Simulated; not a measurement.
# Ti, a composed functional: a self-consistent calculation at fixed positions

Program: an electronic-structure code (development build), plane waves with its own PAW datasets. The system is an isolated atom, molecule or cluster in a periodic box.

## Input

Lengths are in Å, energies in eV and positions fractional. Keys for the starting density, mixing and convergence are left out.

```yaml
crystal:
  lattice:
    - [9.518157, 0.0, 0.0]
    - [0.0, 9.581402, 0.0]
    - [0.0, 0.0, 11.828313]
  atoms:
    - { symbol: Ti, position: [0.533164, 0.685925, 0.855361] }
kpoints:
  mp_grid: { grid: [1, 1, 1], shift: [0.0, 0.0, 0.0] }
magnetization:
  spin_polarized: false
scf:
  occupations: { method: fermi_dirac }
  lower_state_search: "off"
hamiltonian:
  pseudopotentials: { kind: paw }
  xc:
    exchange: { pbe: { weight: 1.0, kappa: 0.727, mu: 0.2446 } }
    correlation: pbe
basis:
  ecutwfc: 420
```

## Result

- Free energy: -2499.7165 eV per cell, -2499.7165 eV per atom (its zero depends on the PAW datasets)
- Energy extrapolated to zero smearing: -2499.4384 eV per cell
- Valence electrons: 12
- k-points at the start of the run: 1
- Spin: not polarised

Electrons near each atom are the smooth valence density's integral over a sphere (radii in Å: Ti 1.40). The spheres may overlap, only waves up to 11 Å⁻¹ are summed, and the values aren't ionic charges.

| Atom | Electrons |
|---|---|
| Ti 1 | 10.30 |

Long-wave Fourier components of the smooth valence density, as its integral over the cell times exp(-iG·r), in electrons:

| h k l | d, Å | Re | Im |
|---|---|---|---|
| 0 0 1 | 11.828 | 7.03 | 9.02 |
| 0 1 0 | 9.581 | -4.37 | 10.3 |
| 1 0 0 | 9.518 | -10.9 | 2.31 |
| 0 1 1 | 7.445 | -10.3 | 2.74 |
| 0 1 -1 | 7.445 | 5.18 | 9.34 |
| 1 0 1 | 7.415 | -8.16 | -6.88 |
| 1 0 -1 | 7.415 | -4.68 | 9.60 |
| 1 1 0 | 6.753 | 2.02 | -10.2 |
| 1 -1 0 | 6.753 | 5.99 | 8.56 |
| 0 0 2 | 5.914 | -2.47 | 9.78 |
| 1 1 1 | 5.864 | 8.98 | -4.53 |
| 1 1 -1 | 5.864 | -6.59 | -7.60 |
| 1 -1 1 | 5.864 | -2.95 | 9.61 |
| 1 -1 -1 | 5.864 | 10.0 | 0.51 |

This state isn't known to be the ground state.
